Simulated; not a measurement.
# HgS4Cd, PBE with spin-orbit coupling: a self-consistent calculation at fixed positions

Program: an electronic-structure code (development build), plane waves with its own PAW datasets. The cell matches entry 8104216 of the Crystallography Open Database, at 1.006 times its volume per atom.

## Input

Lengths are in Å, energies in eV and positions fractional. Keys for the starting density, mixing and convergence are left out.

```yaml
crystal:
  lattice:
    - [0.0, 0.0, 4.338548]
    - [5.751331, -5.751331, 2.169274]
    - [5.751331, 5.751331, -2.169274]
  atoms:
    - { symbol: Hg, position: [0.0, 0.0, 0.0] }
    - { symbol: S, position: [0.424, 0.014, 0.282] }
    - { symbol: S, position: [0.562, 0.282, 0.986] }
    - { symbol: S, position: [0.156, 0.986, 0.718] }
    - { symbol: S, position: [0.858, 0.718, 0.014] }
    - { symbol: Cd, position: [0.75, 0.5, 0.5] }
kpoints:
  mp_grid: { grid: [5, 3, 3], shift: [0.5, 0.0, 0.0] }
magnetization:
  noncollinear: true
  spin_orbit: true
scf:
  occupations: { method: fermi_dirac }
hamiltonian:
  pseudopotentials: { kind: paw_fr }
  xc: pbe
basis:
  ecutwfc: 420
```

## Result

- Free energy: -25710.8958 eV per cell, -4285.1493 eV per atom (its zero depends on the PAW datasets)
- Energy extrapolated to zero smearing: -25710.5882 eV per cell
- Valence electrons: 64
- k-points at the start of the run: 23
- Spin: spinor wavefunctions, with every site's spin moment under 0.01 μB

Electrons near each atom are the smooth valence density's integral over a sphere (radii in Å: Hg 1.40, S 1.32, Cd 1.40). The spheres may overlap, only waves up to 11 Å⁻¹ are summed, and the values aren't ionic charges.

| Atom | Electrons |
|---|---|
| Hg 1 | 18.46 |
| S 2 | 4.83 |
| S 3 | 4.83 |
| S 4 | 4.83 |
| S 5 | 4.83 |
| Cd 6 | 18.47 |

Long-wave Fourier components of the smooth valence density, as its integral over the cell times exp(-iG·r), in electrons:

| h k l | d, Å | Re | Im |
|---|---|---|---|
| 0 1 0 | 8.134 | 8.45 | 0.00 |
| 0 0 1 | 8.134 | 8.45 | 0.00 |
| 0 1 1 | 5.751 | 30.9 | 0.00 |
| 0 1 -1 | 5.751 | 30.9 | 0.00 |
| 0 2 0 | 4.067 | 31.3 | 0.00 |
| 0 0 2 | 4.067 | 31.3 | 0.00 |
| 1 0 0 | 4.059 | 12.7 | 15.2 |
| 1 0 -1 | 4.059 | 12.7 | -15.2 |
| 1 1 0 | 4.059 | 12.7 | -15.2 |
| 1 1 -1 | 4.059 | 12.7 | 15.2 |
| 0 1 2 | 3.638 | -6.84 | 0.00 |
| 0 2 1 | 3.638 | -9.54 | 0.00 |
| 0 1 -2 | 3.638 | -9.54 | 0.00 |
| 0 2 -1 | 3.638 | -6.84 | 0.00 |

A later search on this cell and these settings reached a state 133 meV per atom lower, so the state above isn't the ground state.
